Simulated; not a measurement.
# Zr2Os2Cl12, a composed functional: a self-consistent calculation at fixed positions

Program: an electronic-structure code (development build), plane waves with its own PAW datasets. The cell is a known structure type with other elements put in, at an estimated volume. It was generated, and needn't be a real material.

## Input

Lengths are in Å, energies in eV and positions fractional. Keys for the starting density, mixing and convergence are left out.

```yaml
crystal:
  lattice:
    - [3.17792138, 5.50431785, 0.0]
    - [-3.17792138, 5.50431785, 0.0]
    - [0.0, 0.0, 11.92276729]
  atoms:
    - { symbol: Zr, position: [0.6667, 0.6666, 0.75] }
    - { symbol: Zr, position: [0.3333, 0.3334, 0.25] }
    - { symbol: Os, position: [0.0, 0.0, 0.75] }
    - { symbol: Os, position: [0.0, 0.0, 0.25] }
    - { symbol: Cl, position: [0.3328, 0.9771, 0.6309] }
    - { symbol: Cl, position: [0.6901, 0.3328, 0.6309] }
    - { symbol: Cl, position: [0.9771, 0.6901, 0.6309] }
    - { symbol: Cl, position: [0.6901, 0.9771, 0.8691] }
    - { symbol: Cl, position: [0.9771, 0.3328, 0.8691] }
    - { symbol: Cl, position: [0.3328, 0.6901, 0.8691] }
    - { symbol: Cl, position: [0.6672, 0.0229, 0.3691] }
    - { symbol: Cl, position: [0.3099, 0.6672, 0.3691] }
    - { symbol: Cl, position: [0.0229, 0.3099, 0.3691] }
    - { symbol: Cl, position: [0.3099, 0.0229, 0.1309] }
    - { symbol: Cl, position: [0.0229, 0.6672, 0.1309] }
    - { symbol: Cl, position: [0.6672, 0.3099, 0.1309] }
kpoints:
  mp_grid: { grid: [3, 3, 2], shift: [0.0, 0.0, 0.5] }
magnetization:
  spin_polarized: false
scf:
  occupations: { method: fermi_dirac, width: 0.0156 }
  lower_state_search: "off"
hamiltonian:
  pseudopotentials: { kind: paw }
  xc:
    exchange: { pbe: { weight: 1.0, kappa: 1.155, mu: 0.1652 } }
    correlation: { pbe: { weight: 1.0, beta: 0.0334 } }
basis:
  ecutwfc: 420
```

## Result

- Free energy: -43904.0953 eV per cell, -2744.0060 eV per atom (its zero depends on the PAW datasets)
- Energy extrapolated to zero smearing: -43904.0953 eV per cell
- Valence electrons: 140
- k-points at the start of the run: 6
- Spin: not polarised

Electrons near each atom are the smooth valence density's integral over a sphere (radii in Å: Zr 1.40, Os 1.40, Cl 1.28). The spheres may overlap, only waves up to 11 Å⁻¹ are summed, and the values aren't ionic charges.

| Atom | Electrons |
|---|---|
| Zr 1 | 9.96 |
| Zr 2 | 9.96 |
| Os 3 | 14.62 |
| Os 4 | 14.62 |
| Cl 5 | 6.24 |
| Cl 6 | 6.24 |
| Cl 7 | 6.24 |
| Cl 8 | 6.24 |
| Cl 9 | 6.24 |
| Cl 10 | 6.24 |
| Cl 11 | 6.24 |
| Cl 12 | 6.24 |
| Cl 13 | 6.24 |
| Cl 14 | 6.24 |
| Cl 15 | 6.24 |
| Cl 16 | 6.24 |

Long-wave Fourier components of the smooth valence density, as its integral over the cell times exp(-iG·r), in electrons:

| h k l | d, Å | Re | Im |
|---|---|---|---|
| 0 0 2 | 5.961 | -51.5 | 0.00 |
| 0 1 0 | 5.504 | 20.1 | 0.00 |
| 1 0 0 | 5.504 | 20.1 | 0.00 |
| 1 1 0 | 5.504 | 20.1 | 0.00 |
| 0 1 1 | 4.997 | -18.3 | 0.00 |
| 0 1 -1 | 4.997 | 18.3 | 0.00 |
| 1 0 1 | 4.997 | -18.3 | 0.00 |
| 1 0 -1 | 4.997 | 18.3 | 0.00 |
| 1 1 1 | 4.997 | 18.3 | 0.00 |
| 1 1 -1 | 4.997 | -18.3 | 0.00 |
| 0 1 2 | 4.044 | -15.4 | 0.00 |
| 0 1 -2 | 4.044 | -15.4 | 0.00 |
| 1 0 2 | 4.044 | -15.4 | 0.00 |
| 1 0 -2 | 4.044 | -15.4 | 0.00 |

This state isn't known to be the ground state.
